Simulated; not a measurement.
# Pt8Ca2B2, a composed functional: a self-consistent calculation at fixed positions

Program: an electronic-structure code (development build), plane waves with its own PAW datasets. The cell is a known structure type with other elements put in, then strained and with its atoms displaced. It was generated, and needn't be a real material.

## Input

Lengths are in Å, energies in eV and positions fractional. Keys for the starting density, mixing and convergence are left out.

```yaml
crystal:
  lattice:
    - [2.84079, 4.749876, 0.060783]
    - [-2.719765, 4.680002, 0.050385]
    - [0.013773, 0.085016, 7.168686]
  atoms:
    - { symbol: Pt, position: [0.518941, 0.481816, 0.305987] }
    - { symbol: Pt, position: [0.492364, 0.998032, 0.304241] }
    - { symbol: Pt, position: [0.984757, 0.488305, 0.303395] }
    - { symbol: Pt, position: [0.009784, 0.508665, 0.686201] }
    - { symbol: Pt, position: [0.495473, 0.015562, 0.709522] }
    - { symbol: Pt, position: [0.51298, 0.483016, 0.692985] }
    - { symbol: Ca, position: [0.996209, 0.980585, 0.504078] }
    - { symbol: Pt, position: [0.33137, 0.338054, 0.989444] }
    - { symbol: Pt, position: [0.679511, 0.65956, 0.011832] }
    - { symbol: Ca, position: [0.006999, 0.997482, 0.001363] }
    - { symbol: B, position: [0.33295, 0.31119, 0.501364] }
    - { symbol: B, position: [0.681491, 0.666265, 0.483603] }
kpoints:
  mp_grid: { grid: [4, 4, 3], shift: [0.0, 0.0, 0.5] }
magnetization:
  spin_polarized: false
scf:
  occupations: { method: fermi_dirac }
  lower_state_search: "off"
hamiltonian:
  pseudopotentials: { kind: paw }
  xc:
    exchange: { pbe: { weight: 1.0, kappa: 0.723, mu: 0.2368 } }
    correlation: pbesol
basis:
  ecutwfc: 420
```

## Result

- Free energy: -104462.7106 eV per cell, -8705.2259 eV per atom (its zero depends on the PAW datasets)
- Energy extrapolated to zero smearing: -104462.6275 eV per cell
- Valence electrons: 170
- k-points at the start of the run: 26
- Spin: not polarised

Electrons near each atom are the smooth valence density's integral over a sphere (radii in Å: Pt 1.40, Ca 1.40, B 1.15). The spheres may overlap, only waves up to 11 Å⁻¹ are summed, and the values aren't ionic charges.

| Atom | Electrons |
|---|---|
| Pt 1 | 17.38 |
| Pt 2 | 17.43 |
| Pt 3 | 17.45 |
| Pt 4 | 17.35 |
| Pt 5 | 17.37 |
| Pt 6 | 17.31 |
| Ca 7 | 8.60 |
| Pt 8 | 17.12 |
| Pt 9 | 17.11 |
| Ca 10 | 8.42 |
| B 11 | 3.59 |
| B 12 | 3.63 |

Long-wave Fourier components of the smooth valence density, as its integral over the cell times exp(-iG·r), in electrons:

| h k l | d, Å | Re | Im |
|---|---|---|---|
| 0 0 1 | 7.167 | -5.20 | -0.22 |
| 1 0 0 | 4.842 | -29.5 | 2.74 |
| 0 1 0 | 4.736 | -31.3 | -3.93 |
| 1 1 0 | 4.713 | -31.0 | 0.88 |
| 1 0 1 | 4.041 | 1.01 | -1.31 |
| 1 0 -1 | 3.985 | -7.15 | -0.39 |
| 1 1 1 | 3.981 | -10.7 | -0.54 |
| 0 1 1 | 3.968 | -0.05 | 1.48 |
| 0 1 -1 | 3.935 | -3.00 | -0.25 |
| 1 1 -1 | 3.896 | 4.12 | -0.87 |
| 0 0 2 | 3.584 | -16.7 | 0.14 |
| 1 0 2 | 2.901 | 19.0 | -3.96 |
| 1 1 2 | 2.885 | 16.0 | 0.24 |
| 0 1 2 | 2.870 | 15.1 | 5.50 |

This state isn't known to be the ground state.
